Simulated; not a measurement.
# Na2Pt2S2, HSE06: a self-consistent calculation at fixed positions

Program: an electronic-structure code (development build), plane waves with its own PAW datasets. The cell is a known structure type with other elements put in, then strained and with its atoms displaced. It was generated, and needn't be a real material.

## Input

Lengths are in Å, energies in eV and positions fractional. Keys for the starting density, mixing and convergence are left out.

```yaml
crystal:
  lattice:
    - [2.904516, 3.618272, 0.005828]
    - [2.905653, -3.619184, 0.000495]
    - [-0.006539, -0.004429, -6.010058]
  atoms:
    - { symbol: Na, position: [0.424171, 0.624016, 0.729519] }
    - { symbol: Na, position: [0.619306, 0.354617, 0.25137] }
    - { symbol: Pt, position: [0.021173, 0.014867, 0.012396] }
    - { symbol: Pt, position: [0.001731, 0.015996, 0.461516] }
    - { symbol: S, position: [0.800492, 0.231655, 0.769927] }
    - { symbol: S, position: [0.218754, 0.818987, 0.241775] }
kpoints:
  mp_grid: { grid: [2, 2, 2], shift: [0, 0, 0] }
magnetization:
  spin_polarized: false
scf:
  occupations: { method: fermi_dirac, width: 0.0169 }
hamiltonian:
  pseudopotentials: { kind: paw }
  xc: hse06
basis:
  ecutwfc: 420
```

## Result

The hybrid ran on the mesh above. Its free energy and density were then corrected to a 4×4×3 mesh, by adding the change that a PBE run showed between the two meshes.

- Free energy: -29830.2750 eV per cell, -4971.7125 eV per atom (its zero depends on the PAW datasets)
- Valence electrons: 66
- k-points at the start of the run: 8
- Spin: not polarised

Electrons near each atom are the smooth valence density's integral over a sphere (radii in Å: Na 1.40, Pt 1.40, S 1.32). The spheres may overlap, only waves up to 11 Å⁻¹ are summed, and the values aren't ionic charges.

| Atom | Electrons |
|---|---|
| Na 1 | 8.22 |
| Na 2 | 8.27 |
| Pt 3 | 17.56 |
| Pt 4 | 17.35 |
| S 5 | 5.61 |
| S 6 | 6.44 |

Long-wave Fourier components of the smooth valence density, as its integral over the cell times exp(-iG·r), in electrons:

| h k l | d, Å | Re | Im |
|---|---|---|---|
| 0 0 1 | 6.010 | 0.17 | -5.07 |
| 0 1 0 | 4.532 | 20.6 | -3.86 |
| 1 0 0 | 4.530 | 18.3 | -0.43 |
| 1 0 -1 | 3.622 | -0.16 | 3.80 |
| 0 1 -1 | 3.620 | 5.71 | 4.93 |
| 1 -1 0 | 3.619 | 20.8 | -0.29 |
| 0 1 1 | 3.617 | -3.45 | -6.56 |
| 1 0 1 | 3.613 | 2.63 | -5.63 |
| 1 -1 -1 | 3.102 | 15.1 | -0.94 |
| 1 -1 1 | 3.098 | -15.8 | -3.28 |
| 0 0 2 | 3.005 | 2.12 | 2.21 |
| 1 1 0 | 2.905 | 38.0 | -5.44 |
| 1 1 -1 | 2.618 | -2.78 | 2.35 |
| 1 1 1 | 2.613 | 1.96 | -4.19 |

This state isn't known to be the ground state.
